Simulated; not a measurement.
# Si4Pt4Th2, PBE: a self-consistent calculation at fixed positions

Program: an electronic-structure code (development build), plane waves with its own PAW datasets. The cell is disordered. It was generated, and needn't be a real material.

## Input

Lengths are in Å, energies in eV and positions fractional. Keys for the starting density, mixing and convergence are left out.

```yaml
crystal:
  lattice:
    - [6.021986, -0.938735, 0.130766]
    - [0.232999, 5.537966, 1.024969]
    - [0.430468, 0.248142, 5.622545]
  atoms:
    - { symbol: Si, position: [0.199254, 0.930143, 0.599761] }
    - { symbol: Si, position: [0.648256, 0.098244, 0.086708] }
    - { symbol: Si, position: [0.933088, 0.916189, 0.914546] }
    - { symbol: Si, position: [0.530408, 0.01381, 0.739943] }
    - { symbol: Pt, position: [0.261506, 0.922835, 0.126602] }
    - { symbol: Pt, position: [0.772551, 0.865609, 0.45594] }
    - { symbol: Pt, position: [0.828395, 0.387787, 0.290154] }
    - { symbol: Pt, position: [0.480972, 0.529433, 0.73371] }
    - { symbol: Th, position: [0.34049, 0.398216, 0.27529] }
    - { symbol: Th, position: [0.984928, 0.43864, 0.76351] }
kpoints:
  mp_grid: { grid: [3, 4, 4], shift: [0.5, 0.5, 0.5] }
magnetization:
  spin_polarized: false
scf:
  occupations: { method: fermi_dirac }
  lower_state_search: "off"
hamiltonian:
  pseudopotentials: { kind: paw }
  xc: pbe
basis:
  ecutwfc: 420
```

## Result

- Free energy: -79105.9475 eV per cell, -7910.5947 eV per atom (its zero depends on the PAW datasets)
- Energy extrapolated to zero smearing: -79105.8467 eV per cell
- Valence electrons: 112
- k-points at the start of the run: 24
- Spin: not polarised

Electrons near each atom are the smooth valence density's integral over a sphere (radii in Å: Si 1.40, Pt 1.40, Th 1.40). The spheres may overlap, only waves up to 11 Å⁻¹ are summed, and the values aren't ionic charges.

| Atom | Electrons |
|---|---|
| Si 1 | 3.71 |
| Si 2 | 4.05 |
| Si 3 | 3.69 |
| Si 4 | 3.73 |
| Pt 5 | 17.17 |
| Pt 6 | 17.11 |
| Pt 7 | 17.06 |
| Pt 8 | 17.07 |
| Th 9 | 8.65 |
| Th 10 | 8.73 |

Long-wave Fourier components of the smooth valence density, as its integral over the cell times exp(-iG·r), in electrons:

| h k l | d, Å | Re | Im |
|---|---|---|---|
| 1 0 0 | 6.019 | -4.08 | 6.61 |
| 0 0 1 | 5.458 | -7.71 | -10.2 |
| 0 1 0 | 5.442 | -7.46 | 4.13 |
| 0 1 1 | 4.419 | -1.37 | -16.4 |
| 1 -1 0 | 4.329 | 2.09 | -2.32 |
| 1 0 1 | 4.304 | 1.06 | -30.9 |
| 1 0 -1 | 3.825 | -4.25 | -10.2 |
| 1 1 0 | 3.797 | 7.62 | -10.1 |
| 1 -1 -1 | 3.581 | -1.51 | -27.1 |
| 1 1 1 | 3.544 | 0.26 | -7.61 |
| 0 1 -1 | 3.462 | 10.0 | 7.82 |
| 1 -1 1 | 3.229 | -24.4 | 3.71 |
| 2 0 0 | 3.010 | -14.0 | 19.3 |
| 1 1 -1 | 2.815 | 16.1 | -14.4 |

This state isn't known to be the ground state.
